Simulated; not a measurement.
# Li2Pt4, PBEsol with spin-orbit coupling: a self-consistent calculation at fixed positions

Program: an electronic-structure code (development build), plane waves with its own PAW datasets. The cell matches entry 4123950 of the Crystallography Open Database, at 1.004 times its volume per atom.

## Input

Lengths are in Å, energies in eV and positions fractional. Keys for the starting density, mixing and convergence are left out.

```yaml
crystal:
  lattice:
    - [0.0, 3.80461, 3.80461]
    - [3.80461, 0.0, 3.80461]
    - [3.80461, 3.80461, 0.0]
  atoms:
    - { symbol: Li, position: [0.0, 0.0, 0.0] }
    - { symbol: Li, position: [0.25, 0.25, 0.25] }
    - { symbol: Pt, position: [0.625, 0.625, 0.625] }
    - { symbol: Pt, position: [0.125, 0.625, 0.625] }
    - { symbol: Pt, position: [0.625, 0.625, 0.125] }
    - { symbol: Pt, position: [0.625, 0.125, 0.625] }
kpoints:
  mp_grid: { grid: [4, 4, 4], shift: [0.0, 0.0, 0.0] }
magnetization:
  noncollinear: true
  spin_orbit: true
scf:
  occupations: { method: cold, width: 0.0216 }
hamiltonian:
  pseudopotentials: { kind: paw_fr }
  xc: pbesol
basis:
  ecutwfc: 420
```

## Result

- Free energy: -50078.4852 eV per cell, -8346.4142 eV per atom (its zero depends on the PAW datasets)
- Energy extrapolated to zero smearing: -50078.4847 eV per cell
- Valence electrons: 78
- k-points at the start of the run: 8
- Spin: spinor wavefunctions, with every site's spin moment under 0.01 μB

Electrons near each atom are the smooth valence density's integral over a sphere (radii in Å: Li 1.40, Pt 1.40). The spheres may overlap, only waves up to 11 Å⁻¹ are summed, and the values aren't ionic charges.

| Atom | Electrons |
|---|---|
| Li 1 | 2.44 |
| Li 2 | 2.44 |
| Pt 3 | 16.95 |
| Pt 4 | 16.95 |
| Pt 5 | 16.95 |
| Pt 6 | 16.95 |

Long-wave Fourier components of the smooth valence density, as its integral over the cell times exp(-iG·r), in electrons:

| h k l | d, Å | Re | Im |
|---|---|---|---|
| 0 0 1 | 4.393 | -17.6 | 17.6 |
| 0 1 0 | 4.393 | -17.6 | 17.6 |
| 1 0 0 | 4.393 | -17.6 | 17.6 |
| 1 1 1 | 4.393 | -17.6 | -17.6 |
| 0 1 -1 | 2.690 | 3.26 | 0.00 |
| 1 0 -1 | 2.690 | 3.26 | 0.00 |
| 1 1 2 | 2.690 | 3.26 | 0.00 |
| 1 2 1 | 2.690 | 3.26 | 0.00 |
| 1 -1 0 | 2.690 | 3.26 | 0.00 |
| 2 1 1 | 2.690 | 3.26 | 0.00 |
| 0 1 2 | 2.294 | 12.8 | 12.8 |
| 0 2 1 | 2.294 | 12.8 | 12.8 |
| 1 0 2 | 2.294 | 12.8 | 12.8 |
| 1 1 -1 | 2.294 | 12.8 | -12.8 |

This state isn't known to be the ground state.
